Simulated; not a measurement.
# Br2Rb2F8, PBE: a self-consistent calculation at fixed positions

Program: an electronic-structure code (development build), plane waves with its own PAW datasets. The cell is strained, with displaced atoms. It was generated, and needn't be a real material.

## Input

Lengths are in Å, energies in eV and positions fractional. Keys for the starting density, mixing and convergence are left out.

```yaml
crystal:
  lattice:
    - [-0.125067, 6.162499, -0.053474]
    - [6.318888, -0.125067, 0.096293]
    - [3.009272, 3.067384, -5.883688]
  atoms:
    - { symbol: Br, position: [0.521092, 0.998761, 0.996385] }
    - { symbol: Br, position: [0.98259, 0.487166, 0.995025] }
    - { symbol: Rb, position: [0.229206, 0.242532, 0.533278] }
    - { symbol: Rb, position: [0.742165, 0.731289, 0.528438] }
    - { symbol: F, position: [0.765145, 0.274501, 0.757391] }
    - { symbol: F, position: [0.239738, 0.437973, 0.793107] }
    - { symbol: F, position: [0.500233, 0.984895, 0.742914] }
    - { symbol: F, position: [0.997508, 0.790478, 0.749337] }
    - { symbol: F, position: [0.742824, 0.525226, 0.238465] }
    - { symbol: F, position: [0.227542, 0.749141, 0.247313] }
    - { symbol: F, position: [0.06183, 0.228602, 0.228823] }
    - { symbol: F, position: [0.551533, 0.049328, 0.20552] }
kpoints:
  mp_grid: { grid: [4, 3, 3], shift: [0.5, 0.0, 0.5] }
magnetization:
  spin_polarized: false
scf:
  occupations: { method: fermi_dirac }
  lower_state_search: "off"
hamiltonian:
  pseudopotentials: { kind: paw }
  xc: pbe
basis:
  ecutwfc: 420
```

## Result

- Free energy: -18564.6007 eV per cell, -1547.0501 eV per atom (its zero depends on the PAW datasets)
- Energy extrapolated to zero smearing: -18564.6006 eV per cell
- Valence electrons: 88
- k-points at the start of the run: 18
- Spin: not polarised

Electrons near each atom are the smooth valence density's integral over a sphere (radii in Å: Br 1.40, Rb 1.40, F 0.96). The spheres may overlap, only waves up to 11 Å⁻¹ are summed, and the values aren't ionic charges.

| Atom | Electrons |
|---|---|
| Br 1 | 6.89 |
| Br 2 | 6.55 |
| Rb 3 | 7.48 |
| Rb 4 | 7.47 |
| F 5 | 6.70 |
| F 6 | 6.73 |
| F 7 | 6.68 |
| F 8 | 6.63 |
| F 9 | 6.68 |
| F 10 | 6.65 |
| F 11 | 6.60 |
| F 12 | 6.74 |

Long-wave Fourier components of the smooth valence density, as its integral over the cell times exp(-iG·r), in electrons:

| h k l | d, Å | Re | Im |
|---|---|---|---|
| 0 0 1 | 5.902 | 1.64 | 3.03 |
| 0 1 0 | 5.637 | 1.31 | -3.30 |
| 0 1 1 | 5.500 | 1.23 | -1.65 |
| 1 0 1 | 5.496 | -1.69 | 0.65 |
| 1 0 0 | 5.424 | 2.14 | 0.92 |
| 1 -1 0 | 4.498 | -13.4 | -0.83 |
| 1 1 1 | 4.323 | -15.1 | 0.01 |
| 1 -1 1 | 3.636 | -19.0 | 2.77 |
| 1 -1 -1 | 3.523 | -15.8 | 1.23 |
| 1 1 0 | 3.503 | -18.7 | -0.11 |
| 1 1 2 | 3.473 | -17.8 | 3.39 |
| 0 1 -1 | 3.385 | -1.31 | -3.04 |
| 1 0 2 | 3.340 | 1.51 | 2.63 |
| 0 1 2 | 3.296 | -2.37 | -3.95 |

This state isn't known to be the ground state.
